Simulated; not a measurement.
# Hg3Sr3O5, PBE: a self-consistent calculation at fixed positions

Program: an electronic-structure code (development build), plane waves with its own PAW datasets. The cell is a crystal's, with a point defect. It was generated, and needn't be a real material.

## Input

Lengths are in Å, energies in eV and positions fractional. Keys for the starting density, mixing and convergence are left out.

```yaml
crystal:
  lattice:
    - [3.90633, 0.010014, 0.006068]
    - [-1.944493, 3.343125, 0.004926]
    - [0.030064, 0.045537, 19.191759]
  atoms:
    - { symbol: Hg, position: [0.380178, 0.004379, 0.66629] }
    - { symbol: Hg, position: [0.982141, 0.381257, 0.333922] }
    - { symbol: Hg, position: [0.644723, 0.641156, 0.997145] }
    - { symbol: Sr, position: [0.386251, 0.017716, 0.168038] }
    - { symbol: Sr, position: [0.015416, 0.38741, 0.836629] }
    - { symbol: Sr, position: [0.639616, 0.62648, 0.496931] }
    - { symbol: O, position: [0.378508, 0.002858, 0.768671] }
    - { symbol: O, position: [0.01996, 0.379838, 0.433485] }
    - { symbol: O, position: [0.631927, 0.623023, 0.896891] }
    - { symbol: O, position: [0.993774, 0.364222, 0.232342] }
    - { symbol: O, position: [0.362755, 0.979334, 0.561325] }
kpoints:
  mp_grid: { grid: [5, 5, 1], shift: [0.5, 0.5, 0.5] }
magnetization:
  spin_polarized: false
scf:
  occupations: { method: methfessel_paxton, width: 0.2185 }
  lower_state_search: "off"
hamiltonian:
  pseudopotentials: { kind: paw }
  xc: pbe
basis:
  ecutwfc: 420
```

## Result

- Free energy: -54914.2626 eV per cell, -4992.2057 eV per atom (its zero depends on the PAW datasets)
- Energy extrapolated to zero smearing: -54914.2662 eV per cell
- Valence electrons: 120
- k-points at the start of the run: 13
- Spin: not polarised

Electrons near each atom are the smooth valence density's integral over a sphere (radii in Å: Hg 1.40, Sr 1.40, O 0.95). The spheres may overlap, only waves up to 11 Å⁻¹ are summed, and the values aren't ionic charges.

| Atom | Electrons |
|---|---|
| Hg 1 | 18.78 |
| Hg 2 | 18.93 |
| Hg 3 | 18.72 |
| Sr 4 | 8.02 |
| Sr 5 | 8.12 |
| Sr 6 | 8.10 |
| O 7 | 5.62 |
| O 8 | 5.67 |
| O 9 | 5.69 |
| O 10 | 5.66 |
| O 11 | 5.62 |

Long-wave Fourier components of the smooth valence density, as its integral over the cell times exp(-iG·r), in electrons:

| h k l | d, Å | Re | Im |
|---|---|---|---|
| 0 0 1 | 19.192 | -4.83 | 3.54 |
| 0 0 2 | 9.596 | -1.14 | 7.32 |
| 0 0 3 | 6.397 | 19.0 | 6.19 |
| 0 0 4 | 4.798 | 4.27 | 4.54 |
| 0 0 5 | 3.838 | 4.79 | -0.21 |
| 1 0 0 | 3.382 | -7.25 | -0.65 |
| 1 -1 0 | 3.367 | -17.4 | -1.97 |
| 0 1 0 | 3.348 | -8.10 | -2.22 |
| 1 0 1 | 3.333 | -0.82 | -10.5 |
| 1 0 -1 | 3.328 | -19.1 | 40.6 |
| 1 -1 1 | 3.316 | 42.4 | 4.19 |
| 1 -1 -1 | 3.316 | 6.01 | -3.52 |
| 0 1 1 | 3.301 | -22.3 | 35.3 |
| 0 1 -1 | 3.296 | 2.33 | -7.02 |

This state isn't known to be the ground state.
